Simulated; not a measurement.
# Ce2Br6, PBE: a self-consistent calculation at fixed positions

Program: an electronic-structure code (development build), plane waves with its own PAW datasets. The cell is a known structure type with other elements put in, then strained and with its atoms displaced. It was generated, and needn't be a real material.

## Input

Lengths are in Å, energies in eV and positions fractional. Keys for the starting density, mixing and convergence are left out.

```yaml
crystal:
  lattice:
    - [7.057009, 0.008251, -0.00854]
    - [-3.521359, 6.086457, 0.029056]
    - [-0.012704, -4.033772, 6.543235]
  atoms:
    - { symbol: Ce, position: [0.339104, 0.665965, 0.011536] }
    - { symbol: Ce, position: [0.690205, 0.364944, 0.010708] }
    - { symbol: Br, position: [0.73847, 0.179775, 0.221893] }
    - { symbol: Br, position: [0.088965, 0.802322, 0.215771] }
    - { symbol: Br, position: [0.435467, 0.528176, 0.263014] }
    - { symbol: Br, position: [0.258665, 0.85515, 0.772773] }
    - { symbol: Br, position: [0.922965, 0.198329, 0.756116] }
    - { symbol: Br, position: [0.588591, 0.52918, 0.775635] }
kpoints:
  mp_grid: { grid: [3, 4, 3], shift: [0.5, 0.5, 0.0] }
magnetization:
  spin_polarized: false
scf:
  occupations: { method: fermi_dirac }
  lower_state_search: "off"
hamiltonian:
  pseudopotentials: { kind: paw }
  xc: pbe
basis:
  ecutwfc: 420
```

## Result

- Free energy: -29863.4219 eV per cell, -3732.9277 eV per atom (its zero depends on the PAW datasets)
- Energy extrapolated to zero smearing: -29863.1158 eV per cell
- Valence electrons: 66
- k-points at the start of the run: 18
- Spin: not polarised

Electrons near each atom are the smooth valence density's integral over a sphere (radii in Å: Ce 1.40, Br 1.40). The spheres may overlap, only waves up to 11 Å⁻¹ are summed, and the values aren't ionic charges.

| Atom | Electrons |
|---|---|
| Ce 1 | 9.47 |
| Ce 2 | 9.49 |
| Br 3 | 6.21 |
| Br 4 | 6.27 |
| Br 5 | 6.15 |
| Br 6 | 6.12 |
| Br 7 | 6.16 |
| Br 8 | 6.18 |

Long-wave Fourier components of the smooth valence density, as its integral over the cell times exp(-iG·r), in electrons:

| h k l | d, Å | Re | Im |
|---|---|---|---|
| 0 0 1 | 6.560 | 22.6 | -1.12 |
| 1 0 0 | 5.841 | -8.88 | 1.08 |
| 1 -1 0 | 5.837 | -10.3 | -0.08 |
| 0 1 -1 | 5.805 | -10.5 | -0.14 |
| 0 1 0 | 5.198 | -11.2 | 2.22 |
| 1 0 -1 | 5.188 | -7.13 | -0.38 |
| 1 -1 1 | 5.170 | -9.43 | 0.26 |
| 1 -1 -1 | 3.841 | -6.55 | -2.69 |
| 1 0 1 | 3.836 | -4.86 | 1.82 |
| 0 1 -2 | 3.812 | -5.63 | 1.22 |
| 2 -1 0 | 3.529 | -0.57 | -1.16 |
| 1 1 -1 | 3.523 | 0.89 | -0.05 |
| 1 -2 1 | 3.516 | 1.42 | -1.51 |
| 0 1 1 | 3.318 | -5.02 | 2.25 |

This state isn't known to be the ground state.
